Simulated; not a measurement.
# Rb2Cu2S8, LDA: a self-consistent calculation at fixed positions

Program: an electronic-structure code (development build), plane waves with its own PAW datasets. The cell is a known structure type with other elements put in, at an estimated volume. It was generated, and needn't be a real material.

## Input

Lengths are in Å, energies in eV and positions fractional. Keys for the starting density, mixing and convergence are left out.

```yaml
crystal:
  lattice:
    - [5.431905, 0.0, 0.0]
    - [-2.517142, 6.787608, 0.0]
    - [-1.10821, -2.954012, 8.593762]
  atoms:
    - { symbol: Rb, position: [0.37517, 0.64348, 0.25853] }
    - { symbol: Rb, position: [0.62483, 0.35652, 0.74147] }
    - { symbol: Cu, position: [0.2537, 0.0084, 0.0099] }
    - { symbol: Cu, position: [0.7463, 0.9916, 0.9901] }
    - { symbol: S, position: [0.0118, 0.0825, 0.8176] }
    - { symbol: S, position: [0.9882, 0.9175, 0.1824] }
    - { symbol: S, position: [0.6742, 0.2811, 0.1364] }
    - { symbol: S, position: [0.3258, 0.7189, 0.8636] }
    - { symbol: S, position: [0.0858, 0.186, 0.3682] }
    - { symbol: S, position: [0.9142, 0.814, 0.6318] }
    - { symbol: S, position: [0.7403, 0.2422, 0.3517] }
    - { symbol: S, position: [0.2597, 0.7578, 0.6483] }
kpoints:
  mp_grid: { grid: [4, 3, 2], shift: [0.0, 0.0, 0.0] }
magnetization:
  spin_polarized: false
scf:
  occupations: { method: fermi_dirac }
  lower_state_search: "off"
hamiltonian:
  pseudopotentials: { kind: paw }
  xc: lda
basis:
  ecutwfc: 420
```

## Result

- Free energy: -26413.9903 eV per cell, -2201.1659 eV per atom (its zero depends on the PAW datasets)
- Energy extrapolated to zero smearing: -26413.9893 eV per cell
- Valence electrons: 104
- k-points at the start of the run: 14
- Spin: not polarised

Electrons near each atom are the smooth valence density's integral over a sphere (radii in Å: Rb 1.40, Cu 1.40, S 1.32). The spheres may overlap, only waves up to 11 Å⁻¹ are summed, and the values aren't ionic charges.

| Atom | Electrons |
|---|---|
| Rb 1 | 7.42 |
| Rb 2 | 7.42 |
| Cu 3 | 18.74 |
| Cu 4 | 18.74 |
| S 5 | 5.44 |
| S 6 | 5.44 |
| S 7 | 5.44 |
| S 8 | 5.44 |
| S 9 | 5.51 |
| S 10 | 5.51 |
| S 11 | 5.52 |
| S 12 | 5.52 |

Long-wave Fourier components of the smooth valence density, as its integral over the cell times exp(-iG·r), in electrons:

| h k l | d, Å | Re | Im |
|---|---|---|---|
| 0 0 1 | 8.594 | 33.5 | 0.00 |
| 0 1 0 | 6.419 | 37.7 | 0.00 |
| 0 1 -1 | 6.199 | 41.4 | 0.00 |
| 1 -1 0 | 4.990 | -1.04 | 0.00 |
| 1 0 0 | 4.952 | 1.94 | 0.00 |
| 1 0 -1 | 4.804 | -3.13 | 0.00 |
| 0 1 1 | 4.490 | 28.2 | 0.00 |
| 1 -1 1 | 4.348 | 6.28 | 0.00 |
| 0 0 2 | 4.297 | 11.6 | 0.00 |
| 1 -1 -1 | 4.284 | -5.61 | 0.00 |
| 0 1 -2 | 4.269 | 26.5 | 0.00 |
| 1 0 1 | 3.913 | -4.72 | 0.00 |
| 1 0 -2 | 3.702 | 1.86 | 0.00 |
| 1 1 -1 | 3.520 | 2.69 | 0.00 |

This state isn't known to be the ground state.
